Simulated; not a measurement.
# Sr2Ti2O6, RPBE: a self-consistent calculation at fixed positions

Program: an electronic-structure code (development build), plane waves with its own PAW datasets. The cell is a known structure type with other elements put in, at an estimated volume. It was generated, and needn't be a real material.

## Input

Lengths are in Å, energies in eV and positions fractional. Keys for the starting density, mixing and convergence are left out.

```yaml
crystal:
  lattice:
    - [3.904769, 3.904769, 0.0]
    - [0.0, 3.904769, 3.904769]
    - [3.904769, 0.0, 3.904769]
  atoms:
    - { symbol: Sr, position: [0.25, 0.25, 0.25] }
    - { symbol: Sr, position: [0.75, 0.75, 0.75] }
    - { symbol: Ti, position: [0.0, 0.0, 0.0], spin: 1.0 }
    - { symbol: Ti, position: [0.5, 0.5, 0.5], spin: 1.0 }
    - { symbol: O, position: [0.25, 0.75, 0.25] }
    - { symbol: O, position: [0.75, 0.25, 0.75] }
    - { symbol: O, position: [0.25, 0.25, 0.75] }
    - { symbol: O, position: [0.75, 0.75, 0.25] }
    - { symbol: O, position: [0.25, 0.75, 0.75] }
    - { symbol: O, position: [0.75, 0.25, 0.25] }
kpoints:
  mp_grid: { grid: [4, 4, 4], shift: [0.0, 0.0, 0.0] }
magnetization:
  spin_polarized: true
scf:
  occupations: { method: cold, width: 0.0416 }
hamiltonian:
  pseudopotentials: { kind: paw }
  xc: rpbe
basis:
  ecutwfc: 420
```

## Result

- Free energy: -15541.0558 eV per cell, -1554.1056 eV per atom (its zero depends on the PAW datasets)
- Energy extrapolated to zero smearing: -15541.0558 eV per cell
- Valence electrons: 80
- k-points at the start of the run: 8
- Spin: collinear, with every site's spin moment under 0.01 μB

Electrons near each atom are the smooth valence density's integral over a sphere (radii in Å: Sr 1.40, Ti 1.40, O 0.95). The spheres may overlap, only waves up to 11 Å⁻¹ are summed, and the values aren't ionic charges.

| Atom | Electrons |
|---|---|
| Sr 1 | 8.06 |
| Sr 2 | 8.06 |
| Ti 3 | 12.07 |
| Ti 4 | 12.07 |
| O 5 | 5.75 |
| O 6 | 5.75 |
| O 7 | 5.75 |
| O 8 | 5.75 |
| O 9 | 5.75 |
| O 10 | 5.75 |

Long-wave Fourier components of the smooth valence density, as its integral over the cell times exp(-iG·r), in electrons:

| h k l | d, Å | Re | Im |
|---|---|---|---|
| 0 1 1 | 3.905 | 15.3 | 0.00 |
| 1 0 1 | 3.905 | 15.3 | 0.00 |
| 1 1 0 | 3.905 | 15.3 | 0.00 |
| 1 2 1 | 2.761 | 13.2 | 0.00 |
| 2 1 1 | 2.761 | 13.2 | 0.00 |
| 0 1 -1 | 2.761 | 13.2 | 0.00 |
| 1 0 -1 | 2.761 | 13.2 | 0.00 |
| 1 1 2 | 2.761 | 13.2 | 0.00 |
| 1 -1 0 | 2.761 | 13.2 | 0.00 |
| 0 0 2 | 2.254 | -16.3 | 0.00 |
| 0 2 0 | 2.254 | -16.3 | 0.00 |
| 2 0 0 | 2.254 | -16.3 | 0.00 |
| 2 2 2 | 2.254 | -16.3 | 0.00 |
| 0 2 2 | 1.952 | 31.2 | 0.00 |

This state isn't known to be the ground state.
